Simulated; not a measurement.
# I4Cd2, r2SCAN: a self-consistent calculation at fixed positions

Program: an electronic-structure code (development build), plane waves with its own PAW datasets. The cell is a known structure type with other elements put in, then strained and with its atoms displaced. It was generated, and needn't be a real material.

## Input

Lengths are in Å, energies in eV and positions fractional. Keys for the starting density, mixing and convergence are left out.

```yaml
crystal:
  lattice:
    - [2.19377, 3.768109, 0.015282]
    - [-2.160137, 3.748691, 0.017527]
    - [-0.007077, 0.059709, 13.650774]
  atoms:
    - { symbol: I, position: [0.329948, 0.326515, 0.986062] }
    - { symbol: I, position: [0.646383, 0.692179, 0.483355] }
    - { symbol: Cd, position: [0.253259, 0.280424, 0.387107] }
    - { symbol: Cd, position: [0.736835, 0.554901, 0.869121] }
    - { symbol: I, position: [0.123022, 0.956054, 0.221811] }
    - { symbol: I, position: [0.0189, 0.965827, 0.762266] }
kpoints:
  mp_grid: { grid: [5, 5, 2], shift: [0.5, 0.5, 0.5] }
magnetization:
  spin_polarized: false
scf:
  occupations: { method: fermi_dirac }
  lower_state_search: "off"
hamiltonian:
  pseudopotentials: { kind: paw }
  xc: r2scan
basis:
  ecutwfc: 500
```

## Result

- Free energy: -46651.6330 eV per cell, -7775.2722 eV per atom (its zero depends on the PAW datasets)
- Energy extrapolated to zero smearing: -46651.6330 eV per cell
- Valence electrons: 108
- k-points at the start of the run: 25
- Spin: not polarised

Electrons near each atom are the smooth valence density's integral over a sphere (radii in Å: I 1.40, Cd 1.40). The spheres may overlap, only waves up to 11 Å⁻¹ are summed, and the values aren't ionic charges.

| Atom | Electrons |
|---|---|
| I 1 | 15.14 |
| I 2 | 15.19 |
| Cd 3 | 18.67 |
| Cd 4 | 18.67 |
| I 5 | 15.07 |
| I 6 | 15.17 |

Long-wave Fourier components of the smooth valence density, as the integral over the cell of the density times exp(-iG·r), in electrons:

| h k l | d, Å | Re | Im |
|---|---|---|---|
| 0 0 1 | 13.650 | 2.75 | 1.46 |
| 0 0 2 | 6.825 | 1.79 | 38.9 |
| 0 0 3 | 4.550 | -13.7 | -5.62 |
| 1 0 0 | 3.782 | 5.90 | -10.8 |
| 1 1 0 | 3.758 | -9.31 | -16.3 |
| 0 1 0 | 3.753 | -3.74 | -3.38 |
| 1 0 1 | 3.648 | -22.3 | 3.36 |
| 1 0 -1 | 3.642 | 28.6 | -2.47 |
| 1 1 1 | 3.631 | 14.9 | 14.7 |
| 0 1 1 | 3.623 | -16.4 | -14.1 |
| 1 1 -1 | 3.615 | 6.76 | -1.78 |
| 0 1 -1 | 3.614 | 4.64 | 2.29 |
| 0 0 4 | 3.413 | 11.7 | 14.5 |
| 1 0 2 | 3.313 | -32.4 | -0.47 |

This state isn't known to be the ground state.
